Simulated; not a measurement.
# Pt2S8Cs4Nb2, PBE: a self-consistent calculation at fixed positions

Program: an electronic-structure code (development build), plane waves with its own PAW datasets. The cell is a slab in vacuum. It was generated, and needn't be a real material.

## Input

Lengths are in Å, energies in eV and positions fractional. Keys for the starting density, mixing and convergence are left out.

```yaml
crystal:
  lattice:
    - [5.796199, 0.0, 0.0]
    - [-0.068002, 13.858694, 0.0]
    - [0.0, 0.0, 22.55170924]
  atoms:
    - { symbol: Pt, position: [0.472561, 0.550199, 0.58281592] }
    - { symbol: Pt, position: [0.71285, 0.057498, 0.58228879] }
    - { symbol: S, position: [0.004827, 0.020802, 0.50287187] }
    - { symbol: S, position: [0.428358, 0.92333, 0.60315324] }
    - { symbol: S, position: [0.504047, 0.330135, 0.39670864] }
    - { symbol: S, position: [0.433968, 0.178598, 0.5576223] }
    - { symbol: S, position: [0.678666, 0.832801, 0.39627092] }
    - { symbol: S, position: [0.757646, 0.679777, 0.55871994] }
    - { symbol: S, position: [0.190204, 0.516492, 0.49920263] }
    - { symbol: S, position: [0.757279, 0.423985, 0.60372909] }
    - { symbol: Cs, position: [0.47148, 0.06736, 0.40996503] }
    - { symbol: Cs, position: [0.968703, 0.286359, 0.48367956] }
    - { symbol: Cs, position: [0.211998, 0.781338, 0.48953408] }
    - { symbol: Cs, position: [0.72007, 0.565638, 0.40977219] }
    - { symbol: Nb, position: [0.960718, 0.552608, 0.5828306] }
    - { symbol: Nb, position: [0.214686, 0.051901, 0.58230881] }
kpoints:
  mp_grid: { grid: [3, 2, 1], shift: [0.5, 0.5, 0.0] }
magnetization:
  spin_polarized: false
scf:
  occupations: { method: fermi_dirac }
hamiltonian:
  pseudopotentials: { kind: paw }
  xc: pbe
basis:
  ecutwfc: 420
efield:
  axis: 3
  dipole_correction: true
  amplitude: 0.187
```

## Result

- Free energy: -64056.5787 eV per cell, -4003.5362 eV per atom (its zero depends on the PAW datasets)
- Energy extrapolated to zero smearing: -64056.2734 eV per cell
- Valence electrons: 146
- k-points at the start of the run: 3
- Spin: not polarised

Electrons near each atom are the smooth valence density's integral over a sphere (radii in Å: Pt 1.40, S 1.32, Cs 1.40, Nb 1.40). The spheres may overlap, only waves up to 11 Å⁻¹ are summed, and the values aren't ionic charges.

| Atom | Electrons |
|---|---|
| Pt 1 | 16.86 |
| Pt 2 | 16.88 |
| S 3 | 5.44 |
| S 4 | 5.38 |
| S 5 | 5.03 |
| S 6 | 5.45 |
| S 7 | 5.02 |
| S 8 | 5.45 |
| S 9 | 5.31 |
| S 10 | 5.44 |
| Cs 11 | 6.68 |
| Cs 12 | 6.69 |
| Cs 13 | 6.69 |
| Cs 14 | 6.68 |
| Nb 15 | 11.65 |
| Nb 16 | 11.70 |

Long-wave Fourier components of the smooth valence density, as its integral over the cell times exp(-iG·r), in electrons:

| h k l | d, Å | Re | Im |
|---|---|---|---|
| 0 0 1 | 22.552 | -127 | 23.6 |
| 0 1 0 | 13.859 | -0.45 | -0.89 |
| 0 1 1 | 11.807 | 0.30 | 0.75 |
| 0 1 -1 | 11.807 | 0.41 | 0.82 |
| 0 0 2 | 11.276 | 79.1 | -40.9 |
| 0 1 2 | 8.746 | -0.01 | -0.55 |
| 0 1 -2 | 8.746 | -0.26 | -0.43 |
| 0 0 3 | 7.517 | -20.8 | 47.2 |
| 0 2 0 | 6.929 | 43.2 | -30.8 |
| 0 2 1 | 6.624 | -21.2 | 49.7 |
| 0 2 -1 | 6.624 | -51.3 | 5.82 |
| 0 1 3 | 6.608 | -0.34 | 0.41 |
| 0 1 -3 | 6.608 | 0.11 | -0.23 |
| 0 2 2 | 5.904 | -7.90 | -55.3 |

This state isn't known to be the ground state.
